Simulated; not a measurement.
# Tl2Ca2, r2SCAN: a self-consistent calculation at fixed positions

Program: an electronic-structure code (development build), plane waves with its own PAW datasets. The cell is a crystal's, with a point defect. It was generated, and needn't be a real material.

## Input

Lengths are in Å, energies in eV and positions fractional. Keys for the starting density, mixing and convergence are left out.

```yaml
crystal:
  lattice:
    - [7.716185, -0.061585, 0.066419]
    - [-0.030792, 3.904378, 0.007401]
    - [0.033209, 0.007401, 3.869675]
  atoms:
    - { symbol: Tl, position: [0.983795, 0.01224, 0.938234] }
    - { symbol: Ca, position: [0.502322, 0.999161, 0.996017] }
    - { symbol: Tl, position: [0.267154, 0.56117, 0.440986] }
    - { symbol: Ca, position: [0.767818, 0.523336, 0.498038] }
kpoints:
  mp_grid: { grid: [3, 5, 5], shift: [0.5, 0.5, 0.0] }
magnetization:
  spin_polarized: false
scf:
  occupations: { method: fermi_dirac, width: 0.0571 }
  lower_state_search: "off"
hamiltonian:
  pseudopotentials: { kind: paw }
  xc: r2scan
basis:
  ecutwfc: 500
```

## Result

- Free energy: -26560.7934 eV per cell, -6640.1984 eV per atom (its zero depends on the PAW datasets)
- Energy extrapolated to zero smearing: -26560.7740 eV per cell
- Valence electrons: 46
- k-points at the start of the run: 38
- Spin: not polarised

Electrons near each atom are the smooth valence density's integral over a sphere (radii in Å: Tl 1.40, Ca 1.40). The spheres may overlap, only waves up to 11 Å⁻¹ are summed, and the values aren't ionic charges.

| Atom | Electrons |
|---|---|
| Tl 1 | 11.32 |
| Ca 2 | 8.46 |
| Tl 3 | 11.30 |
| Ca 4 | 8.47 |

Long-wave Fourier components of the smooth valence density, as the integral over the cell of the density times exp(-iG·r), in electrons:

| h k l | d, Å | Re | Im |
|---|---|---|---|
| 1 0 0 | 7.715 | 2.48 | -1.47 |
| 0 1 0 | 3.904 | 0.68 | 3.63 |
| 0 0 1 | 3.869 | -0.07 | 0.22 |
| 2 0 0 | 3.857 | 0.19 | 4.90 |
| 1 -1 0 | 3.506 | -0.30 | 3.09 |
| 1 0 1 | 3.483 | -1.84 | 5.29 |
| 1 1 0 | 3.461 | 3.98 | 1.30 |
| 1 0 -1 | 3.435 | 4.37 | -1.08 |
| 2 -1 0 | 2.766 | 22.5 | 2.21 |
| 2 0 1 | 2.756 | 21.5 | 3.36 |
| 0 1 1 | 2.754 | 22.4 | 1.30 |
| 0 1 -1 | 2.743 | 20.3 | -7.98 |
| 2 1 0 | 2.722 | 21.0 | -4.67 |
| 2 0 -1 | 2.708 | 21.1 | -5.99 |

This state isn't known to be the ground state.
